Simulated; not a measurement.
# KF6As, PBE: a self-consistent calculation at fixed positions

Program: an electronic-structure code (development build), plane waves with its own PAW datasets. The cell is a crystal's, with a point defect. It was generated, and needn't be a real material.

## Input

Lengths are in Å, energies in eV and positions fractional. Keys for the starting density, mixing and convergence are left out.

```yaml
crystal:
  lattice:
    - [3.598688, 2.081226, 2.372304]
    - [-3.586596, 2.060906, 2.371759]
    - [-0.011553, -4.127692, 2.35939]
  atoms:
    - { symbol: K, position: [0.498052, 0.48685, 0.494278] }
    - { symbol: F, position: [0.003496, 0.000639, 0.99452] }
    - { symbol: F, position: [0.273257, 0.240814, 0.934924] }
    - { symbol: F, position: [0.933694, 0.262994, 0.233552] }
    - { symbol: F, position: [0.221972, 0.916269, 0.272229] }
    - { symbol: As, position: [0.73193, 0.777244, 0.075613] }
    - { symbol: F, position: [0.067266, 0.73883, 0.77472] }
    - { symbol: F, position: [0.791967, 0.075054, 0.732568] }
kpoints:
  mp_grid: { grid: [4, 4, 4], shift: [0.0, 0.0, 0.0] }
magnetization:
  spin_polarized: false
scf:
  occupations: { method: tetrahedron }
  lower_state_search: "off"
hamiltonian:
  pseudopotentials: { kind: paw }
  xc: pbe
basis:
  ecutwfc: 420
```

## Result

- Free energy: -11226.1810 eV per cell, -1403.2726 eV per atom (its zero depends on the PAW datasets)
- Valence electrons: 66
- k-points at the start of the run: 36
- Spin: not polarised

Electrons near each atom are the smooth valence density's integral over a sphere (radii in Å: K 1.40, F 0.96, As 1.40). The spheres may overlap, only waves up to 11 Å⁻¹ are summed, and the values aren't ionic charges.

| Atom | Electrons |
|---|---|
| K 1 | 7.88 |
| F 2 | 6.94 |
| F 3 | 6.65 |
| F 4 | 6.60 |
| F 5 | 6.60 |
| As 6 | 14.16 |
| F 7 | 6.62 |
| F 8 | 6.62 |

Long-wave Fourier components of the smooth valence density, as its integral over the cell times exp(-iG·r), in electrons:

| h k l | d, Å | Re | Im |
|---|---|---|---|
| 1 0 0 | 4.690 | 11.3 | 5.17 |
| 0 1 0 | 4.676 | 11.9 | 5.12 |
| 0 0 1 | 4.661 | 15.9 | -3.01 |
| 1 -1 0 | 3.593 | 18.8 | 1.52 |
| 1 0 -1 | 3.591 | 9.82 | 3.09 |
| 0 1 -1 | 3.574 | 10.6 | 4.69 |
| 1 1 0 | 3.087 | 5.78 | 1.31 |
| 0 1 1 | 3.083 | 11.8 | 4.13 |
| 1 0 1 | 3.079 | 10.1 | 4.71 |
| 1 -1 -1 | 2.851 | 12.0 | 2.87 |
| 1 1 -1 | 2.845 | 4.18 | -1.50 |
| 1 -1 1 | 2.840 | 13.6 | 0.18 |
| 1 1 1 | 2.368 | -26.9 | 2.84 |
| 2 0 0 | 2.345 | -6.47 | 0.07 |

This state isn't known to be the ground state.
